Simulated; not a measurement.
# BrH3Ba2, r2SCAN: a self-consistent calculation at fixed positions

Program: an electronic-structure code (development build), plane waves with its own PAW datasets. The cell matches entry 7222777 of the Crystallography Open Database, at 0.971 times its volume per atom.

## Input

Lengths are in Å, energies in eV and positions fractional. Keys for the starting density, mixing and convergence are left out.

```yaml
crystal:
  lattice:
    - [2.203132, 3.815936, 0.0]
    - [-2.203132, 3.815936, 0.0]
    - [0.0, 0.0, 7.471991]
  atoms:
    - { symbol: Br, position: [0.0, 0.0, 0.5] }
    - { symbol: H, position: [0.3333, 0.3334, 0.1455] }
    - { symbol: H, position: [0.6667, 0.6666, 0.8545] }
    - { symbol: H, position: [0.0, 0.0, 0.0] }
    - { symbol: Ba, position: [0.3333, 0.3334, 0.80057] }
    - { symbol: Ba, position: [0.6667, 0.6666, 0.19943] }
kpoints:
  mp_grid: { grid: [5, 5, 3], shift: [0.0, 0.0, 0.5] }
magnetization:
  spin_polarized: false
scf:
  occupations: { method: fermi_dirac, width: 0.1374 }
  lower_state_search: "off"
hamiltonian:
  pseudopotentials: { kind: paw }
  xc: r2scan
basis:
  ecutwfc: 500
```

## Result

- Free energy: -14776.5546 eV per cell, -2462.7591 eV per atom (its zero depends on the PAW datasets)
- Energy extrapolated to zero smearing: -14776.5546 eV per cell
- Valence electrons: 30
- k-points at the start of the run: 24
- Spin: not polarised

Electrons near each atom are the smooth valence density's integral over a sphere (radii in Å: Br 1.40, H 0.66, Ba 1.40). The spheres may overlap, only waves up to 11 Å⁻¹ are summed, and the values aren't ionic charges.

| Atom | Electrons |
|---|---|
| Br 1 | 6.15 |
| H 2 | 0.67 |
| H 3 | 0.67 |
| H 4 | 0.61 |
| Ba 5 | 7.36 |
| Ba 6 | 7.36 |

Long-wave Fourier components of the smooth valence density, as its integral over the cell times exp(-iG·r), in electrons:

| h k l | d, Å | Re | Im |
|---|---|---|---|
| 0 0 1 | 7.472 | 1.30 | 0.00 |
| 0 1 0 | 3.816 | -0.81 | 0.00 |
| 1 1 0 | 3.816 | -0.80 | 0.00 |
| 1 0 0 | 3.816 | -0.80 | 0.00 |
| 0 0 2 | 3.736 | -3.28 | 0.00 |
| 0 1 1 | 3.398 | 1.12 | 0.00 |
| 0 1 -1 | 3.398 | -10.2 | 0.00 |
| 1 0 1 | 3.398 | 1.12 | 0.00 |
| 1 0 -1 | 3.398 | -10.2 | 0.00 |
| 1 1 1 | 3.398 | -10.2 | 0.00 |
| 1 1 -1 | 3.398 | 1.12 | 0.00 |
| 0 1 2 | 2.670 | 6.85 | 0.00 |
| 0 1 -2 | 2.670 | 3.91 | 0.00 |
| 1 0 2 | 2.670 | 6.84 | 0.00 |

This state isn't known to be the ground state.
